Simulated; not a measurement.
# O6Au4, r2SCAN0: a self-consistent calculation at fixed positions

Program: an electronic-structure code (development build), plane waves with its own PAW datasets. The cell is strained, with displaced atoms. It was generated, and needn't be a real material.

## Input

Lengths are in Å, energies in eV and positions fractional. Keys for the starting density, mixing and convergence are left out.

```yaml
crystal:
  lattice:
    - [-0.06582, -0.066591, 3.781593]
    - [-0.061218, -5.270896, 1.98206]
    - [6.106207, 0.067811, -2.000785]
  atoms:
    - { symbol: O, position: [0.79533, 0.020269, 0.016099] }
    - { symbol: O, position: [0.58479, 0.484471, 0.492096] }
    - { symbol: O, position: [0.874638, 0.54956, 0.150558] }
    - { symbol: O, position: [0.302035, 0.462336, 0.836473] }
    - { symbol: O, position: [0.548741, 0.006011, 0.326665] }
    - { symbol: O, position: [0.187921, 0.991208, 0.674509] }
    - { symbol: Au, position: [0.580791, 0.722618, 0.892326] }
    - { symbol: Au, position: [0.379377, 0.267047, 0.106842] }
    - { symbol: Au, position: [0.406155, 0.232764, 0.581166] }
    - { symbol: Au, position: [0.105216, 0.755902, 0.414546] }
kpoints:
  mp_grid: { grid: [4, 2, 2], shift: [0, 0, 0] }
magnetization:
  spin_polarized: false
scf:
  occupations: { method: fermi_dirac }
hamiltonian:
  pseudopotentials: { kind: paw }
  xc: r2scan0
basis:
  ecutwfc: 500
```

## Result

The hybrid ran on the mesh above. Its free energy and density were then corrected to a 5×4×3 mesh, by adding the change that an r2SCAN run showed between the two meshes.

- Free energy: -56032.9837 eV per cell, -5603.2984 eV per atom (its zero depends on the PAW datasets)
- Valence electrons: 112
- k-points at the start of the run: 12
- Spin: not polarised

Electrons near each atom are the smooth valence density's integral over a sphere (radii in Å: O 0.95, Au 1.40). The spheres may overlap, only waves up to 11 Å⁻¹ are summed, and the values aren't ionic charges.

| Atom | Electrons |
|---|---|
| O 1 | 5.68 |
| O 2 | 5.76 |
| O 3 | 5.82 |
| O 4 | 5.72 |
| O 5 | 5.77 |
| O 6 | 5.73 |
| Au 7 | 18.39 |
| Au 8 | 18.34 |
| Au 9 | 18.15 |
| Au 10 | 18.40 |

Long-wave Fourier components of the smooth valence density, as the integral over the cell of the density times exp(-iG·r), in electrons:

| h k l | d, Å | Re | Im |
|---|---|---|---|
| 0 0 1 | 6.070 | -1.77 | -0.89 |
| 0 1 0 | 5.235 | -1.72 | -0.82 |
| 0 1 -1 | 3.984 | -3.06 | 0.75 |
| 0 1 1 | 3.945 | -6.17 | -0.56 |
| 1 1 -1 | 3.481 | -26.8 | -12.9 |
| 1 1 0 | 3.412 | -11.8 | 19.7 |
| 1 0 -1 | 3.403 | -9.83 | 23.7 |
| 1 0 0 | 3.350 | -24.2 | -14.3 |
| 0 0 2 | 3.035 | 17.0 | -0.34 |
| 1 1 -2 | 2.738 | -4.28 | -3.96 |
| 1 0 -2 | 2.693 | 2.95 | -2.70 |
| 1 1 1 | 2.639 | 0.65 | -4.66 |
| 0 1 -2 | 2.637 | 33.7 | 0.73 |
| 0 2 0 | 2.618 | -16.9 | -3.31 |

This state isn't known to be the ground state.
